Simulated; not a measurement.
# Na4HgP2, PBE: a self-consistent calculation at fixed positions

Program: an electronic-structure code (development build), plane waves with its own PAW datasets. The cell is strained, with displaced atoms. It was generated, and needn't be a real material.

## Input

Lengths are in Å, energies in eV and positions fractional. Keys for the starting density, mixing and convergence are left out.

```yaml
crystal:
  lattice:
    - [5.06092, -0.115063, -0.120725]
    - [-2.630107, 4.440631, 0.100851]
    - [-0.138048, -2.842877, 8.597559]
  atoms:
    - { symbol: Na, position: [0.256302, 0.449937, 0.63169] }
    - { symbol: Na, position: [0.779156, 0.542317, 0.373808] }
    - { symbol: Hg, position: [0.947092, 0.956173, 0.970742] }
    - { symbol: P, position: [0.088921, 0.161458, 0.27381] }
    - { symbol: P, position: [0.890073, 0.845644, 0.733283] }
    - { symbol: Na, position: [0.378644, 0.784345, 0.207379] }
    - { symbol: Na, position: [0.679932, 0.14751, 0.78053] }
kpoints:
  mp_grid: { grid: [4, 4, 2], shift: [0.0, 0.5, 0.0] }
magnetization:
  spin_polarized: false
scf:
  occupations: { method: fermi_dirac, width: 0.0293 }
  lower_state_search: "off"
hamiltonian:
  pseudopotentials: { kind: paw }
  xc: pbe
basis:
  ecutwfc: 420
```

## Result

- Free energy: -21271.0041 eV per cell, -3038.7149 eV per atom (its zero depends on the PAW datasets)
- Energy extrapolated to zero smearing: -21271.0041 eV per cell
- Valence electrons: 66
- k-points at the start of the run: 16
- Spin: not polarised

Electrons near each atom are the smooth valence density's integral over a sphere (radii in Å: Na 1.40, Hg 1.40, P 1.39). The spheres may overlap, only waves up to 11 Å⁻¹ are summed, and the values aren't ionic charges.

| Atom | Electrons |
|---|---|
| Na 1 | 8.28 |
| Na 2 | 8.24 |
| Hg 3 | 18.92 |
| P 4 | 4.31 |
| P 5 | 5.10 |
| Na 6 | 8.26 |
| Na 7 | 8.50 |

Long-wave Fourier components of the smooth valence density, as its integral over the cell times exp(-iG·r), in electrons:

| h k l | d, Å | Re | Im |
|---|---|---|---|
| 0 0 1 | 8.616 | 9.38 | 3.70 |
| 1 -1 0 | 4.436 | 11.7 | 6.78 |
| 0 0 2 | 4.308 | -6.09 | 4.92 |
| 0 1 -1 | 4.306 | 15.6 | -0.39 |
| 1 0 0 | 4.215 | 12.2 | 6.90 |
| 0 1 0 | 4.169 | 10.0 | 5.09 |
| 1 -1 1 | 4.156 | 3.33 | 5.95 |
| 1 0 -1 | 4.114 | 16.1 | 1.43 |
| 1 -1 -1 | 3.762 | 14.5 | -0.66 |
| 0 1 -2 | 3.597 | 4.14 | -2.71 |
| 1 0 1 | 3.526 | 5.30 | 7.48 |
| 0 1 1 | 3.370 | 33.3 | 9.71 |
| 1 0 -2 | 3.356 | 34.9 | -5.18 |
| 1 -1 2 | 3.298 | 33.5 | -1.13 |

This state isn't known to be the ground state.
